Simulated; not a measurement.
# Y2Ga2, PBE: a self-consistent calculation at fixed positions

Program: an electronic-structure code (development build), plane waves with its own PAW datasets. The cell is strained, with displaced atoms. It was generated, and needn't be a real material.

## Input

Lengths are in Å, energies in eV and positions fractional. Keys for the starting density, mixing and convergence are left out.

```yaml
crystal:
  lattice:
    - [4.271152, 0.010646, 0.013842]
    - [2.122138, -5.326483, 0.018341]
    - [-0.013105, 0.008566, -4.023504]
  atoms:
    - { symbol: "Y", position: [0.113461, 0.809017, 0.759889] }
    - { symbol: "Y", position: [0.765557, 0.307412, 0.227956] }
    - { symbol: Ga, position: [0.430656, 0.184609, 0.74014] }
    - { symbol: Ga, position: [0.657043, 0.824188, 0.30137] }
kpoints:
  mp_grid: { grid: [5, 4, 5], shift: [0.5, 0.5, 0.5] }
magnetization:
  spin_polarized: false
scf:
  occupations: { method: fermi_dirac }
  lower_state_search: "off"
hamiltonian:
  pseudopotentials: { kind: paw }
  xc: pbe
basis:
  ecutwfc: 420
```

## Result

- Free energy: -15264.8618 eV per cell, -3816.2154 eV per atom (its zero depends on the PAW datasets)
- Energy extrapolated to zero smearing: -15264.8150 eV per cell
- Valence electrons: 48
- k-points at the start of the run: 50
- Spin: not polarised

Electrons near each atom are the smooth valence density's integral over a sphere (radii in Å: Y 1.40, Ga 1.40). The spheres may overlap, only waves up to 11 Å⁻¹ are summed, and the values aren't ionic charges.

| Atom | Electrons |
|---|---|
| Y 1 | 8.96 |
| Y 2 | 8.94 |
| Ga 3 | 12.25 |
| Ga 4 | 12.24 |

Long-wave Fourier components of the smooth valence density, as its integral over the cell times exp(-iG·r), in electrons:

| h k l | d, Å | Re | Im |
|---|---|---|---|
| 0 1 0 | 5.332 | 9.80 | -0.29 |
| 0 0 1 | 4.023 | -2.62 | 0.61 |
| 1 0 0 | 3.972 | -9.28 | 6.73 |
| 1 1 0 | 3.958 | -5.83 | 5.88 |
| 0 1 -1 | 3.218 | -8.01 | -6.34 |
| 0 1 1 | 3.205 | 4.59 | 1.18 |
| 1 0 -1 | 2.833 | -16.3 | -1.45 |
| 1 1 -1 | 2.832 | 15.2 | -1.87 |
| 1 0 1 | 2.820 | 20.9 | -1.84 |
| 1 1 1 | 2.811 | -7.12 | 1.54 |
| 1 -1 0 | 2.739 | -1.59 | -6.74 |
| 1 2 0 | 2.725 | -4.17 | 1.61 |
| 0 2 0 | 2.666 | -17.6 | 6.64 |
| 1 -1 -1 | 2.265 | -17.9 | -0.77 |

This state isn't known to be the ground state.
